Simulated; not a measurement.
# Ag2Te4In2, PBE: a self-consistent calculation at fixed positions

Program: an electronic-structure code (development build), plane waves with its own PAW datasets. The cell is a known structure type with other elements put in, at an estimated volume. It was generated, and needn't be a real material.

## Input

Lengths are in Å, energies in eV and positions fractional. Keys for the starting density, mixing and convergence are left out.

```yaml
crystal:
  lattice:
    - [0.0, 6.269456, 0.0]
    - [6.269456, 0.0, 0.0]
    - [3.134728, 3.134728, -6.272506]
  atoms:
    - { symbol: Ag, position: [0.0, 0.0, 0.0] }
    - { symbol: Ag, position: [0.75, 0.25, 0.5] }
    - { symbol: Te, position: [0.375, 0.35, 0.75] }
    - { symbol: Te, position: [0.65, 0.125, 0.25] }
    - { symbol: Te, position: [0.875, 0.9, 0.75] }
    - { symbol: Te, position: [0.1, 0.625, 0.25] }
    - { symbol: In, position: [0.5, 0.5, 0.0] }
    - { symbol: In, position: [0.25, 0.75, 0.5] }
kpoints:
  mp_grid: { grid: [3, 3, 3], shift: [0.0, 0.0, 0.0] }
magnetization:
  spin_polarized: false
scf:
  occupations: { method: fermi_dirac }
  lower_state_search: "off"
hamiltonian:
  pseudopotentials: { kind: paw }
  xc: pbe
basis:
  ecutwfc: 420
```

## Result

- Free energy: -54298.1133 eV per cell, -6787.2642 eV per atom (its zero depends on the PAW datasets)
- Energy extrapolated to zero smearing: -54298.1048 eV per cell
- Valence electrons: 128
- k-points at the start of the run: 6
- Spin: not polarised

Electrons near each atom are the smooth valence density's integral over a sphere (radii in Å: Ag 1.40, Te 1.40, In 1.40). The spheres may overlap, only waves up to 11 Å⁻¹ are summed, and the values aren't ionic charges.

| Atom | Electrons |
|---|---|
| Ag 1 | 18.28 |
| Ag 2 | 18.28 |
| Te 3 | 14.23 |
| Te 4 | 14.23 |
| Te 5 | 14.23 |
| Te 6 | 14.23 |
| In 7 | 11.46 |
| In 8 | 11.46 |

Long-wave Fourier components of the smooth valence density, as its integral over the cell times exp(-iG·r), in electrons:

| h k l | d, Å | Re | Im |
|---|---|---|---|
| 0 1 0 | 5.608 | 8.93 | -8.93 |
| 0 1 1 | 5.608 | 8.93 | 8.93 |
| 1 0 0 | 5.608 | 8.93 | 8.93 |
| 1 0 1 | 5.608 | 8.93 | -8.93 |
| 1 1 0 | 3.620 | 45.8 | 43.0 |
| 1 1 2 | 3.620 | 45.8 | -43.0 |
| 1 -1 1 | 3.620 | 45.8 | 43.0 |
| 1 -1 -1 | 3.620 | 45.8 | -43.0 |
| 0 1 2 | 3.479 | 3.17 | -3.17 |
| 0 1 -1 | 3.479 | 3.17 | 3.17 |
| 1 0 2 | 3.479 | 3.17 | 3.17 |
| 1 0 -1 | 3.479 | 3.17 | -3.17 |
| 0 0 2 | 3.136 | 2.68 | 0.00 |
| 0 2 1 | 3.135 | 3.58 | 0.00 |

This state isn't known to be the ground state.
